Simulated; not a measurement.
# Ca2Tl2O6, r2SCAN: a self-consistent calculation at fixed positions

Program: an electronic-structure code (development build), plane waves with its own PAW datasets. The cell is a known structure type with other elements put in, at an estimated volume. It was generated, and needn't be a real material.

## Input

Lengths are in Å, energies in eV and positions fractional. Keys for the starting density, mixing and convergence are left out.

```yaml
crystal:
  lattice:
    - [3.346174, 0.0, 0.0]
    - [1.673087, -5.309116, 0.0]
    - [0.0, 0.0, -7.868113]
  atoms:
    - { symbol: Ca, position: [0.25, 0.5, 0.75] }
    - { symbol: Ca, position: [0.75, 0.5, 0.25] }
    - { symbol: Tl, position: [0.0, 0.0, 0.0] }
    - { symbol: Tl, position: [0.0, 0.0, 0.5] }
    - { symbol: O, position: [0.9253, 0.1494, 0.75] }
    - { symbol: O, position: [0.0747, 0.8506, 0.25] }
    - { symbol: O, position: [0.623, 0.754, 0.9549] }
    - { symbol: O, position: [0.377, 0.246, 0.4549] }
    - { symbol: O, position: [0.377, 0.246, 0.0451] }
    - { symbol: O, position: [0.623, 0.754, 0.5451] }
kpoints:
  mp_grid: { grid: [6, 4, 3], shift: [0.5, 0.0, 0.5] }
magnetization:
  spin_polarized: false
scf:
  occupations: { method: fermi_dirac }
  lower_state_search: "off"
hamiltonian:
  pseudopotentials: { kind: paw }
  xc: r2scan
basis:
  ecutwfc: 500
```

## Result

- Free energy: -29969.7932 eV per cell, -2996.9793 eV per atom (its zero depends on the PAW datasets)
- Energy extrapolated to zero smearing: -29969.6850 eV per cell
- Valence electrons: 82
- k-points at the start of the run: 24
- Spin: not polarised

Electrons near each atom are the smooth valence density's integral over a sphere (radii in Å: Ca 1.40, Tl 1.40, O 0.95). The spheres may overlap, only waves up to 11 Å⁻¹ are summed, and the values aren't ionic charges.

| Atom | Electrons |
|---|---|
| Ca 1 | 8.35 |
| Ca 2 | 8.35 |
| Tl 3 | 11.60 |
| Tl 4 | 11.60 |
| O 5 | 5.64 |
| O 6 | 5.64 |
| O 7 | 5.62 |
| O 8 | 5.62 |
| O 9 | 5.62 |
| O 10 | 5.62 |

Long-wave Fourier components of the smooth valence density, as its integral over the cell times exp(-iG·r), in electrons:

| h k l | d, Å | Re | Im |
|---|---|---|---|
| 0 1 0 | 5.309 | 11.9 | 0.00 |
| 0 1 1 | 4.401 | 2.73 | 0.00 |
| 0 1 -1 | 4.401 | -2.73 | 0.00 |
| 0 0 2 | 3.934 | 10.7 | 0.00 |
| 1 0 0 | 3.192 | 9.27 | 0.00 |
| 1 1 0 | 3.192 | 9.27 | 0.00 |
| 0 1 2 | 3.161 | 20.8 | 0.00 |
| 0 1 -2 | 3.161 | 20.8 | 0.00 |
| 1 0 1 | 2.957 | 3.50 | 0.00 |
| 1 0 -1 | 2.957 | -3.50 | 0.00 |
| 1 1 1 | 2.957 | -3.50 | 0.00 |
| 1 1 -1 | 2.957 | 3.50 | 0.00 |
| 0 2 0 | 2.655 | 3.11 | 0.00 |
| 0 2 1 | 2.515 | 7.21 | 0.00 |

This state isn't known to be the ground state.
